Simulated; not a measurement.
# NiFe, HSE06: a self-consistent calculation at fixed positions

Program: an electronic-structure code (development build), plane waves with its own PAW datasets. The cell is a known structure type with other elements put in, at an estimated volume. It was generated, and needn't be a real material.

## Input

Lengths are in Å, energies in eV and positions fractional. Keys for the starting density, mixing and convergence are left out.

```yaml
crystal:
  lattice:
    - [2.803583, 0.0, 0.0]
    - [0.0, 2.803583, 0.0]
    - [0.0, 0.0, 2.803583]
  atoms:
    - { symbol: Ni, position: [0.0, 0.0, 0.0] }
    - { symbol: Fe, position: [0.5, 0.5, 0.5] }
kpoints:
  mp_grid: { grid: [4, 4, 4], shift: [0, 0, 0] }
magnetization:
  spin_polarized: false
scf:
  occupations: { method: fermi_dirac }
hamiltonian:
  pseudopotentials: { kind: paw }
  xc: hse06
basis:
  ecutwfc: 420
```

## Result

The hybrid ran on the mesh above. Its free energy and density were then corrected to a 6×6×6 mesh, by adding the change that a PBE run showed between the two meshes.

- Free energy: -10313.7366 eV per cell, -5156.8683 eV per atom (its zero depends on the PAW datasets)
- Valence electrons: 34
- k-points at the start of the run: 10
- Spin: not polarised

Electrons near each atom are the smooth valence density's integral over a sphere (radii in Å: Ni 1.38, Fe 1.40). The spheres may overlap, only waves up to 11 Å⁻¹ are summed, and the values aren't ionic charges.

| Atom | Electrons |
|---|---|
| Ni 1 | 18.01 |
| Fe 2 | 15.97 |

Long-wave Fourier components of the smooth valence density, as the integral over the cell of the density times exp(-iG·r), in electrons:

| h k l | d, Å | Re | Im |
|---|---|---|---|
| 0 0 1 | 2.804 | 2.21 | 0.00 |
| 0 1 0 | 2.804 | 2.21 | 0.00 |
| 1 0 0 | 2.804 | 2.21 | 0.00 |
| 0 1 1 | 1.982 | 18.7 | 0.00 |
| 0 1 -1 | 1.982 | 18.7 | 0.00 |
| 1 0 1 | 1.982 | 18.7 | 0.00 |
| 1 0 -1 | 1.982 | 18.7 | 0.00 |
| 1 1 0 | 1.982 | 18.7 | 0.00 |
| 1 -1 0 | 1.982 | 18.7 | 0.00 |
| 1 1 1 | 1.619 | 1.98 | 0.00 |
| 1 1 -1 | 1.619 | 1.98 | 0.00 |
| 1 -1 1 | 1.619 | 1.98 | 0.00 |
| 1 -1 -1 | 1.619 | 1.98 | 0.00 |
| 0 0 2 | 1.402 | 12.5 | 0.00 |

A later search on this cell and these settings reached a state 163 meV per atom lower, so the state above isn't the ground state. Spin polarisation was switched off, and a magnetic state may lie much lower.
